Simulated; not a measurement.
# Sb4Cu2Pr2, PBE: a self-consistent calculation at fixed positions

Program: an electronic-structure code (development build), plane waves with its own PAW datasets. The cell is strained, with displaced atoms. It was generated, and needn't be a real material.

## Input

Lengths are in Å, energies in eV and positions fractional. Keys for the starting density, mixing and convergence are left out.

```yaml
crystal:
  lattice:
    - [4.373927, 0.001449, 0.001747]
    - [0.001449, 4.312518, -0.027036]
    - [0.004123, -0.063821, 10.276873]
  atoms:
    - { symbol: Sb, position: [0.196242, 0.183724, 0.656463], spin: 0.6 }
    - { symbol: Sb, position: [0.739779, 0.796665, 0.346793], spin: 0.6 }
    - { symbol: Cu, position: [0.756723, 0.274661, 0.99979], spin: 3.0 }
    - { symbol: Cu, position: [0.293932, 0.689072, 0.985202], spin: 3.0 }
    - { symbol: Pr, position: [0.237816, 0.242045, 0.247582], spin: 0.0 }
    - { symbol: Pr, position: [0.743183, 0.737013, 0.740232], spin: 0.0 }
    - { symbol: Sb, position: [0.758749, 0.280949, 0.496794], spin: 0.6 }
    - { symbol: Sb, position: [0.218386, 0.770889, 0.5155], spin: 0.6 }
kpoints:
  mp_grid: { grid: [4, 4, 2], shift: [0.0, 0.0, 0.5] }
magnetization:
  spin_polarized: true
scf:
  occupations: { method: fermi_dirac, width: 0.0141 }
  lower_state_search: "off"
hamiltonian:
  pseudopotentials: { kind: paw }
  xc: pbe
basis:
  ecutwfc: 420
```

## Result

- Free energy: -53049.7622 eV per cell, -6631.2203 eV per atom (its zero depends on the PAW datasets)
- Valence electrons: 124
- Spin: collinear
- Total spin moment of the cell: about -0.1 μB

Electrons near each atom are the smooth valence density's integral over a sphere (radii in Å: Sb 1.40, Cu 1.40, Pr 1.40). The spheres may overlap, only waves up to 11 Å⁻¹ are summed, and the values aren't ionic charges. The spin moments are the program's own, from other spheres that don't overlap.

| Atom | Electrons | Spin moment, μB |
|---|---|---|
| Sb 1 | 13.73 | -0.01 |
| Sb 2 | 13.49 | 0.01 |
| Cu 3 | 18.10 | -0.01 |
| Cu 4 | 18.10 | 0.00 |
| Pr 5 | 10.47 | -2.23 |
| Pr 6 | 10.56 | 2.13 |
| Sb 7 | 13.58 | 0.00 |
| Sb 8 | 13.72 | 0.00 |

Long-wave Fourier components of the smooth valence density, as its integral over the cell times exp(-iG·r), in electrons:

| h k l | d, Å | Re | Im |
|---|---|---|---|
| 0 0 1 | 10.276 | -7.84 | 2.99 |
| 0 0 2 | 5.138 | 30.6 | 0.09 |
| 1 0 0 | 4.374 | 2.41 | 1.48 |
| 0 1 0 | 4.312 | -1.80 | -0.36 |
| 1 0 1 | 4.026 | -3.48 | 1.77 |
| 1 0 -1 | 4.023 | -12.6 | -3.14 |
| 0 1 -1 | 3.994 | -10.7 | -1.81 |
| 0 1 1 | 3.959 | -13.3 | -2.49 |
| 0 0 3 | 3.425 | 31.4 | 6.13 |
| 1 0 2 | 3.332 | -18.5 | -3.27 |
| 1 0 -2 | 3.329 | 13.8 | 5.97 |
| 0 1 -2 | 3.324 | 5.32 | 1.28 |
| 0 1 2 | 3.283 | -27.1 | -3.23 |
| 1 1 0 | 3.072 | 19.9 | -8.58 |

This state isn't known to be the ground state. An open f shell has many self-consistent states, and a run often ends in a higher one.
